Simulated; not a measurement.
# TeIBiCCaF6, r2SCAN: a self-consistent calculation at fixed positions

Program: an electronic-structure code (development build), plane waves with its own PAW datasets. The cell is a stack of two films. It was generated, and needn't be a real material.

## Input

Lengths are in Å, energies in eV and positions fractional. Keys for the starting density, mixing and convergence are left out.

```yaml
crystal:
  lattice:
    - [4.826735, 0.081563, 0.007891]
    - [-2.486859, -4.477629, -0.035059]
    - [0.018762, 0.082101, 11.480521]
  atoms:
    - { symbol: Te, position: [0.284792, 0.674896, 0.399559] }
    - { symbol: I, position: [0.622548, 0.350667, 0.072057] }
    - { symbol: Bi, position: [0.967508, 0.024338, 0.204103] }
    - { symbol: C, position: [0.661022, 0.25171, 0.558865] }
    - { symbol: Ca, position: [0.327311, 0.592919, 0.789752] }
    - { symbol: F, position: [0.094982, 0.843957, 0.850222] }
    - { symbol: F, position: [0.664355, 0.969709, 0.66136] }
    - { symbol: F, position: [0.259978, 0.044159, 0.522954] }
    - { symbol: F, position: [0.572392, 0.369273, 0.730877] }
    - { symbol: F, position: [0.003803, 0.244337, 0.920127] }
    - { symbol: F, position: [0.05158, 0.447635, 0.593118] }
kpoints:
  mp_grid: { grid: [4, 4, 2], shift: [0.0, 0.0, 0.5] }
magnetization:
  spin_polarized: false
scf:
  occupations: { method: fermi_dirac, width: 0.0486 }
  lower_state_search: "off"
hamiltonian:
  pseudopotentials: { kind: paw }
  xc: r2scan
basis:
  ecutwfc: 500
```

## Result

- Free energy: -33858.3761 eV per cell, -3078.0342 eV per atom (its zero depends on the PAW datasets)
- Energy extrapolated to zero smearing: -33858.3536 eV per cell
- Valence electrons: 104
- k-points at the start of the run: 16
- Spin: not polarised

Electrons near each atom are the smooth valence density's integral over a sphere (radii in Å: Te 1.40, I 1.40, Bi 1.40, C 1.06, Ca 1.40, F 0.96). The spheres may overlap, only waves up to 11 Å⁻¹ are summed, and the values aren't ionic charges.

| Atom | Electrons |
|---|---|
| Te 1 | 13.72 |
| I 2 | 14.91 |
| Bi 3 | 12.51 |
| C 4 | 3.03 |
| Ca 5 | 8.50 |
| F 6 | 6.62 |
| F 7 | 6.61 |
| F 8 | 6.63 |
| F 9 | 6.64 |
| F 10 | 6.62 |
| F 11 | 6.66 |

Long-wave Fourier components of the smooth valence density, as its integral over the cell times exp(-iG·r), in electrons:

| h k l | d, Å | Re | Im |
|---|---|---|---|
| 0 0 1 | 11.480 | -1.78 | 7.50 |
| 0 0 2 | 5.740 | -1.03 | -6.73 |
| 0 1 0 | 4.435 | -2.82 | -8.49 |
| 1 -1 0 | 4.299 | -7.55 | 1.45 |
| 1 0 0 | 4.180 | 2.10 | -8.12 |
| 0 1 -1 | 4.156 | -3.42 | -6.26 |
| 0 1 1 | 4.117 | -1.35 | -20.9 |
| 1 -1 1 | 4.038 | 12.0 | -17.4 |
| 1 -1 -1 | 4.013 | 15.8 | -3.98 |
| 1 0 -1 | 3.933 | 1.82 | 21.1 |
| 1 0 1 | 3.922 | 5.62 | 10.4 |
| 0 0 3 | 3.826 | -8.52 | -7.31 |
| 0 1 -2 | 3.533 | 17.1 | -5.78 |
| 0 1 2 | 3.486 | -26.6 | -13.7 |

This state isn't known to be the ground state.
